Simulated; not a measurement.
# Sb4Zr4I4, PBE: a self-consistent calculation at fixed positions

Program: an electronic-structure code (development build), plane waves with its own PAW datasets. The cell is a known structure type with other elements put in, then strained and with its atoms displaced. It was generated, and needn't be a real material.

## Input

Lengths are in Å, energies in eV and positions fractional. Keys for the starting density, mixing and convergence are left out.

```yaml
crystal:
  lattice:
    - [7.703659, -0.067036, -0.142618]
    - [-0.042195, 4.872471, -0.086364]
    - [-0.16472, -0.158472, 8.925921]
  atoms:
    - { symbol: Sb, position: [0.27121, 0.247083, 0.100995] }
    - { symbol: Sb, position: [0.210308, 0.741623, 0.617253] }
    - { symbol: Sb, position: [0.756933, 0.26852, 0.386503] }
    - { symbol: Sb, position: [0.724294, 0.758131, 0.882851] }
    - { symbol: Zr, position: [0.515575, 0.23468, 0.699465] }
    - { symbol: Zr, position: [0.985607, 0.749386, 0.202051] }
    - { symbol: Zr, position: [0.014243, 0.258957, 0.807266] }
    - { symbol: Zr, position: [0.48048, 0.728783, 0.297947] }
    - { symbol: I, position: [0.663883, 0.261699, 0.063909] }
    - { symbol: I, position: [0.835502, 0.737195, 0.578531] }
    - { symbol: I, position: [0.160291, 0.259144, 0.425796] }
    - { symbol: I, position: [0.335745, 0.756556, 0.914514] }
kpoints:
  mp_grid: { grid: [3, 4, 2], shift: [0.0, 0.0, 0.0] }
magnetization:
  spin_polarized: false
scf:
  occupations: { method: fermi_dirac }
  lower_state_search: "off"
hamiltonian:
  pseudopotentials: { kind: paw }
  xc: pbe
basis:
  ecutwfc: 420
```

## Result

- Free energy: -72716.6511 eV per cell, -6059.7209 eV per atom (its zero depends on the PAW datasets)
- Energy extrapolated to zero smearing: -72716.4523 eV per cell
- Valence electrons: 176
- k-points at the start of the run: 14
- Spin: not polarised

Electrons near each atom are the smooth valence density's integral over a sphere (radii in Å: Sb 1.40, Zr 1.40, I 1.40). The spheres may overlap, only waves up to 11 Å⁻¹ are summed, and the values aren't ionic charges.

| Atom | Electrons |
|---|---|
| Sb 1 | 13.12 |
| Sb 2 | 13.17 |
| Sb 3 | 13.13 |
| Sb 4 | 13.15 |
| Zr 5 | 9.74 |
| Zr 6 | 9.71 |
| Zr 7 | 9.74 |
| Zr 8 | 9.73 |
| I 9 | 15.13 |
| I 10 | 15.14 |
| I 11 | 15.11 |
| I 12 | 15.15 |

Long-wave Fourier components of the smooth valence density, as its integral over the cell times exp(-iG·r), in electrons:

| h k l | d, Å | Re | Im |
|---|---|---|---|
| 0 0 1 | 8.917 | 1.22 | 3.36 |
| 1 0 0 | 7.699 | 0.28 | 0.30 |
| 1 0 -1 | 5.938 | -20.5 | -1.00 |
| 1 0 1 | 5.722 | -20.1 | -0.25 |
| 0 1 0 | 4.870 | -4.35 | -0.05 |
| 0 0 2 | 4.458 | 10.9 | 2.66 |
| 0 1 -1 | 4.340 | 24.9 | -4.12 |
| 0 1 1 | 4.211 | -18.7 | 1.10 |
| 1 -1 0 | 4.150 | -1.44 | -3.33 |
| 1 1 0 | 4.082 | -0.88 | 0.10 |
| 1 0 -2 | 3.922 | 6.32 | 3.01 |
| 2 0 0 | 3.849 | -33.5 | -4.74 |
| 1 0 2 | 3.797 | -5.96 | -2.09 |
| 1 1 -1 | 3.784 | 5.95 | 0.82 |

This state isn't known to be the ground state.
